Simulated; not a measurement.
# O6Pt2Ca2, PBE: a self-consistent calculation at fixed positions

Program: an electronic-structure code (development build), plane waves with its own PAW datasets. The cell is a known structure type with other elements put in, then strained and with its atoms displaced. It was generated, and needn't be a real material.

## Input

Lengths are in Å, energies in eV and positions fractional. Keys for the starting density, mixing and convergence are left out.

```yaml
crystal:
  lattice:
    - [3.205356, 0.005458, 0.003649]
    - [1.594126, -5.007167, 0.003519]
    - [-0.008463, 0.002508, -7.428548]
  atoms:
    - { symbol: O, position: [0.638919, 0.723648, 0.930818] }
    - { symbol: O, position: [0.340765, 0.275247, 0.456564] }
    - { symbol: O, position: [0.363714, 0.314499, 0.086918] }
    - { symbol: O, position: [0.666272, 0.741596, 0.589337] }
    - { symbol: O, position: [0.893556, 0.130518, 0.715044] }
    - { symbol: O, position: [0.020257, 0.897301, 0.222007] }
    - { symbol: Pt, position: [0.050028, 0.007994, 0.014375] }
    - { symbol: Pt, position: [0.913873, 0.021046, 0.524166] }
    - { symbol: Ca, position: [0.208541, 0.477493, 0.737042] }
    - { symbol: Ca, position: [0.788937, 0.525599, 0.23471] }
kpoints:
  mp_grid: { grid: [6, 4, 3], shift: [0.0, 0.0, 0.5] }
magnetization:
  spin_polarized: false
scf:
  occupations: { method: fermi_dirac }
  lower_state_search: "off"
hamiltonian:
  pseudopotentials: { kind: paw }
  xc: pbe
basis:
  ecutwfc: 420
```

## Result

- Free energy: -32076.0866 eV per cell, -3207.6087 eV per atom (its zero depends on the PAW datasets)
- Energy extrapolated to zero smearing: -32075.9858 eV per cell
- Valence electrons: 92
- k-points at the start of the run: 38
- Spin: not polarised

Electrons near each atom are the smooth valence density's integral over a sphere (radii in Å: O 0.95, Pt 1.40, Ca 1.40). The spheres may overlap, only waves up to 11 Å⁻¹ are summed, and the values aren't ionic charges.

| Atom | Electrons |
|---|---|
| O 1 | 5.55 |
| O 2 | 5.64 |
| O 3 | 5.59 |
| O 4 | 5.66 |
| O 5 | 6.30 |
| O 6 | 5.95 |
| Pt 7 | 17.55 |
| Pt 8 | 18.50 |
| Ca 9 | 8.73 |
| Ca 10 | 8.70 |

Long-wave Fourier components of the smooth valence density, as the integral over the cell of the density times exp(-iG·r), in electrons:

| h k l | d, Å | Re | Im |
|---|---|---|---|
| 0 0 1 | 7.428 | -0.19 | 1.86 |
| 0 1 0 | 5.010 | 17.5 | -2.76 |
| 0 1 -1 | 4.155 | -1.70 | 2.82 |
| 0 1 1 | 4.152 | -1.16 | 4.60 |
| 0 0 2 | 3.714 | 14.1 | -14.7 |
| 1 0 0 | 3.056 | 19.8 | 4.57 |
| 1 1 0 | 3.050 | 11.8 | 3.19 |
| 0 1 -2 | 2.985 | 24.9 | 2.23 |
| 0 1 2 | 2.983 | 21.6 | -7.01 |
| 1 0 -1 | 2.828 | 0.15 | -6.78 |
| 1 0 1 | 2.824 | 0.26 | -7.97 |
| 1 1 -1 | 2.824 | 4.65 | -8.04 |
| 1 1 1 | 2.819 | -0.74 | -8.48 |
| 0 2 0 | 2.505 | 13.3 | -1.16 |

This state isn't known to be the ground state.
